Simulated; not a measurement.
# LiCdP, HSE06 with spin-orbit coupling: a self-consistent calculation at fixed positions

Program: an electronic-structure code (development build), plane waves with its own PAW datasets. The cell is a known structure type with other elements put in, at an estimated volume. It was generated, and needn't be a real material.

## Input

Lengths are in Å, energies in eV and positions fractional. Keys for the starting density, mixing and convergence are left out.

```yaml
crystal:
  lattice:
    - [0.0, 3.05075, 3.05075]
    - [3.05075, 0.0, 3.05075]
    - [3.05075, 3.05075, 0.0]
  atoms:
    - { symbol: Li, position: [0.75, 0.75, 0.75] }
    - { symbol: Cd, position: [0.25, 0.25, 0.25] }
    - { symbol: P, position: [0.0, 0.0, 0.0] }
kpoints:
  mp_grid: { grid: [3, 3, 3], shift: [0, 0, 0] }
magnetization:
  noncollinear: true
  spin_orbit: true
scf:
  occupations: { method: fermi_dirac }
hamiltonian:
  pseudopotentials: { kind: paw_fr }
  xc: hse06
basis:
  ecutwfc: 420
```

## Result

The hybrid ran on the mesh above. Its free energy and density were then corrected to a 5×5×5 mesh, by adding the change that a PBE run showed between the two meshes.

- Free energy: -9219.7130 eV per cell, -3073.2377 eV per atom (its zero depends on the PAW datasets)
- Valence electrons: 28
- k-points at the start of the run: 4
- Spin: spinor wavefunctions, with every site's spin moment under 0.01 μB

Electrons near each atom are the smooth valence density's integral over a sphere (radii in Å: Li 1.40, Cd 1.40, P 1.39). The spheres may overlap, only waves up to 11 Å⁻¹ are summed, and the values aren't ionic charges.

| Atom | Electrons |
|---|---|
| Li 1 | 2.73 |
| Cd 2 | 18.78 |
| P 3 | 4.57 |

Long-wave Fourier components of the smooth valence density, as its integral over the cell times exp(-iG·r), in electrons:

| h k l | d, Å | Re | Im |
|---|---|---|---|
| 0 1 0 | 3.523 | 2.48 | -12.8 |
| 1 0 0 | 3.523 | 2.48 | -12.8 |
| 0 0 1 | 3.523 | 2.48 | -12.8 |
| 1 1 1 | 3.523 | 2.48 | 12.8 |
| 0 1 1 | 3.051 | -13.6 | 0.00 |
| 1 0 1 | 3.051 | -13.6 | 0.00 |
| 1 1 0 | 3.051 | -13.6 | 0.00 |
| 1 -1 0 | 2.157 | 12.1 | 0.00 |
| 0 1 -1 | 2.157 | 12.1 | 0.00 |
| 1 0 -1 | 2.157 | 12.1 | 0.00 |
| 1 2 1 | 2.157 | 12.1 | 0.00 |
| 2 1 1 | 2.157 | 12.1 | 0.00 |
| 1 1 2 | 2.157 | 12.1 | 0.00 |
| 0 1 2 | 1.840 | 0.03 | 6.87 |

This state isn't known to be the ground state.
